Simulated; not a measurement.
# K2OsCl6, r2SCAN: a self-consistent calculation at fixed positions

Program: an electronic-structure code (development build), plane waves with its own PAW datasets. The cell is a slab in vacuum. It was generated, and needn't be a real material.

## Input

Lengths are in Å, energies in eV and positions fractional. Keys for the starting density, mixing and convergence are left out.

```yaml
crystal:
  lattice:
    - [6.958263, 0.0, 0.0]
    - [3.481546, -6.030992, 0.0]
    - [0.0, 0.0, 14.838147]
  atoms:
    - { symbol: K, position: [0.559941, 0.467383, 0.271512] }
    - { symbol: K, position: [0.829504, 0.841887, 0.106686] }
    - { symbol: Os, position: [0.164724, 0.149312, 0.193361] }
    - { symbol: Cl, position: [0.303209, 0.334278, 0.072703] }
    - { symbol: Cl, position: [0.529892, 0.976916, 0.302615] }
    - { symbol: Cl, position: [0.011704, 0.955917, 0.28813] }
    - { symbol: Cl, position: [0.859589, 0.362051, 0.089197] }
    - { symbol: Cl, position: [0.014746, 0.466311, 0.283564] }
    - { symbol: Cl, position: [0.325103, 0.855184, 0.094032] }
kpoints:
  mp_grid: { grid: [3, 3, 1], shift: [0.0, 0.0, 0.0] }
magnetization:
  spin_polarized: false
scf:
  occupations: { method: gaussian, width: 0.0306 }
  lower_state_search: "off"
hamiltonian:
  pseudopotentials: { kind: paw }
  xc: r2scan
basis:
  ecutwfc: 500
```

## Result

- Free energy: -20993.6722 eV per cell, -2332.6302 eV per atom (its zero depends on the PAW datasets)
- Energy extrapolated to zero smearing: -20993.6641 eV per cell
- Valence electrons: 76
- k-points at the start of the run: 5
- Spin: not polarised

Electrons near each atom are the smooth valence density's integral over a sphere (radii in Å: K 1.40, Os 1.40, Cl 1.28). The spheres may overlap, only waves up to 11 Å⁻¹ are summed, and the values aren't ionic charges.

| Atom | Electrons |
|---|---|
| K 1 | 7.78 |
| K 2 | 7.79 |
| Os 3 | 14.45 |
| Cl 4 | 6.14 |
| Cl 5 | 6.13 |
| Cl 6 | 6.16 |
| Cl 7 | 6.20 |
| Cl 8 | 6.22 |
| Cl 9 | 6.23 |

Long-wave Fourier components of the smooth valence density, as the integral over the cell of the density times exp(-iG·r), in electrons:

| h k l | d, Å | Re | Im |
|---|---|---|---|
| 0 0 1 | 14.838 | 23.3 | -58.7 |
| 0 0 2 | 7.419 | -23.9 | -22.0 |
| 0 1 0 | 6.031 | 7.47 | -10.1 |
| 1 1 0 | 6.028 | -7.94 | -13.1 |
| 1 0 0 | 6.026 | 8.65 | -8.68 |
| 0 1 1 | 5.587 | -6.82 | -10.6 |
| 0 1 -1 | 5.587 | 10.2 | 3.10 |
| 1 1 1 | 5.585 | -16.0 | 0.81 |
| 1 1 -1 | 5.585 | 7.77 | -9.77 |
| 1 0 1 | 5.583 | -2.41 | -12.2 |
| 1 0 -1 | 5.583 | 11.2 | 2.35 |
| 0 0 3 | 4.946 | -0.50 | 1.52 |
| 0 1 2 | 4.680 | -8.93 | 1.88 |
| 0 1 -2 | 4.680 | 0.46 | 10.3 |

This state isn't known to be the ground state.
